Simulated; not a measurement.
# S2TlCo2, PBEsol +U: a self-consistent calculation at fixed positions

Program: an electronic-structure code (development build), plane waves with its own PAW datasets. The cell matches entry 1524706 of the Crystallography Open Database, at 1.022 times its volume per atom.

## Input

Lengths are in Å, energies in eV and positions fractional. Keys for the starting density, mixing and convergence are left out.

```yaml
crystal:
  lattice:
    - [0.0, 3.768347, 0.0]
    - [3.768347, 0.0, 0.0]
    - [1.884173, 1.884173, -6.525354]
  atoms:
    - { symbol: S, position: [0.3474, 0.3474, 0.3052] }
    - { symbol: S, position: [0.6526, 0.6526, 0.6948] }
    - { symbol: Tl, position: [0.0, 0.0, 0.0] }
    - { symbol: Co, position: [0.75, 0.25, 0.5], spin: 3, spin_axis: [0.26732, 0.26732, -0.92579] }
    - { symbol: Co, position: [0.25, 0.75, 0.5], spin: -3, spin_axis: [0.26732, 0.26732, -0.92579] }
kpoints:
  mp_grid: { grid: [5, 5, 3], shift: [0.0, 0.0, 0.5] }
magnetization:
  noncollinear: true
  spin_orbit: false
scf:
  occupations: { method: gaussian, width: 0.0181 }
hamiltonian:
  pseudopotentials: { kind: paw }
  xc: pbesol
  hubbard:
    projectors: all-electron-ortho-atomic
    sites: [{ species: Co, l: d, u_eff: 5.29 }]
basis:
  ecutwfc: 420
```

## Result

- Free energy: -23247.6475 eV per cell, -4649.5295 eV per atom (its zero depends on the PAW datasets)
- Energy extrapolated to zero smearing: -23247.6474 eV per cell
- Valence electrons: 59
- k-points at the start of the run: 75 (the crystal's symmetry wasn't imposed)
- Spin: spinor wavefunctions
- Total spin moment of the cell: about (0.0, 0.0, -0.1) μB

Electrons near each atom are the smooth valence density's integral over a sphere (radii in Å: S 1.32, Tl 1.40, Co 1.39). The spheres may overlap, only waves up to 11 Å⁻¹ are summed, and the values aren't ionic charges. The spin moments are the program's own, under a smooth weight round each atom that overlaps its neighbours', so an atom can show some of a neighbour's spin and they needn't add up to the total.

| Atom | Electrons | Spin moment (x, y, z), μB |
|---|---|---|
| S 1 | 5.53 | 0.01, 0.01, -0.04 |
| S 2 | 5.53 | -0.01, -0.01, 0.03 |
| Tl 3 | 11.15 | 0.00, 0.00, 0.00 |
| Co 4 | 16.97 | 0.51, 0.51, -1.75 |
| Co 5 | 16.98 | -0.49, -0.49, 1.71 |

Eigenvalues of the Hubbard occupation matrices (spin and orbital together):

- Co 4 3d: 0.10 0.12 0.71 0.96 0.96 0.96 0.97 0.97 0.98 0.98
- Co 5 3d: 0.10 0.11 0.75 0.95 0.96 0.96 0.97 0.97 0.98 0.98

Long-wave Fourier components of the smooth valence density, as its integral over the cell times exp(-iG·r), in electrons:

| h k l | d, Å | Re | Im |
|---|---|---|---|
| 0 0 1 | 6.525 | -23.9 | 0.00 |
| 0 1 0 | 3.620 | 4.25 | 0.01 |
| 1 0 0 | 3.620 | 4.20 | -0.01 |
| 0 1 1 | 3.620 | 4.25 | -0.01 |
| 1 0 1 | 3.620 | 4.20 | 0.01 |
| 0 0 2 | 3.263 | 29.0 | 0.00 |
| 0 1 -1 | 2.848 | 11.1 | -0.01 |
| 1 0 -1 | 2.848 | 11.2 | 0.01 |
| 0 1 2 | 2.848 | 11.1 | 0.01 |
| 1 0 2 | 2.848 | 11.2 | 0.00 |
| 1 -1 0 | 2.665 | -13.4 | -0.01 |
| 1 1 1 | 2.665 | -13.4 | -0.01 |
| 1 1 0 | 2.467 | 26.8 | 0.01 |
| 1 -1 1 | 2.467 | 26.8 | 0.01 |

This state isn't known to be the ground state.
